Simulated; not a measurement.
# AgO2Fe, a composed functional: a self-consistent calculation at fixed positions

Program: an electronic-structure code (development build), plane waves with its own PAW datasets. The cell is strained, with displaced atoms. It was generated, and needn't be a real material.

## Input

Lengths are in Å, energies in eV and positions fractional. Keys for the starting density, mixing and convergence are left out.

```yaml
crystal:
  lattice:
    - [3.032848, -0.002319, 0.013255]
    - [-1.518432, 2.644036, -0.011288]
    - [-1.490067, 0.871141, 6.137091]
  atoms:
    - { symbol: Ag, position: [0.01231, 0.992065, 0.989015] }
    - { symbol: O, position: [0.996094, 0.813258, 0.345553] }
    - { symbol: O, position: [0.873171, 0.110549, 0.640626] }
    - { symbol: Fe, position: [0.505388, 0.568207, 0.498303], spin: 4.0 }
kpoints:
  mp_grid: { grid: [7, 7, 3], shift: [0, 0, 0] }
magnetization:
  spin_polarized: true
scf:
  occupations: { method: fermi_dirac }
hamiltonian:
  pseudopotentials: { kind: paw }
  xc: { exchange: pbesol, correlation: pbesol, exx: { coeff: 0.198 } }
basis:
  ecutwfc: 420
```

## Result

- Free energy: -13117.1844 eV per cell, -3279.2961 eV per atom (its zero depends on the PAW datasets)
- Energy extrapolated to zero smearing: -13117.1844 eV per cell
- Valence electrons: 47
- k-points at the start of the run: 74
- Spin: collinear
- Total spin moment of the cell: about 5.0 μB

Electrons near each atom are the smooth valence density's integral over a sphere (radii in Å: Ag 1.40, O 0.95, Fe 1.40). The spheres may overlap, only waves up to 11 Å⁻¹ are summed, and the values aren't ionic charges. The spin moments are the program's own, from other spheres that don't overlap.

| Atom | Electrons | Spin moment, μB |
|---|---|---|
| Ag 1 | 18.01 | 0.03 |
| O 2 | 5.79 | 0.30 |
| O 3 | 5.79 | 0.29 |
| Fe 4 | 16.68 | 3.63 |

Long-wave Fourier components of the smooth valence density, as its integral over the cell times exp(-iG·r), in electrons:

| h k l | d, Å | Re | Im |
|---|---|---|---|
| 0 0 1 | 6.145 | -4.19 | 0.71 |
| 0 0 2 | 3.072 | 21.5 | 1.81 |
| 0 1 0 | 2.617 | 6.64 | 6.00 |
| 1 0 0 | 2.605 | 7.87 | 2.51 |
| 1 -1 -1 | 2.602 | 6.56 | -5.38 |
| 0 1 1 | 2.538 | 22.3 | -2.14 |
| 1 -1 0 | 2.537 | 22.1 | 2.82 |
| 1 0 -1 | 2.524 | 18.9 | -2.77 |
| 0 1 -1 | 2.296 | 11.4 | -5.62 |
| 1 0 1 | 2.289 | 13.8 | -3.01 |
| 1 -1 -2 | 2.276 | 11.1 | 0.21 |
| 1 -1 1 | 2.152 | -4.99 | -5.37 |
| 0 1 2 | 2.144 | -5.00 | 3.25 |
| 1 0 -2 | 2.135 | -3.72 | -2.78 |

This state isn't known to be the ground state.
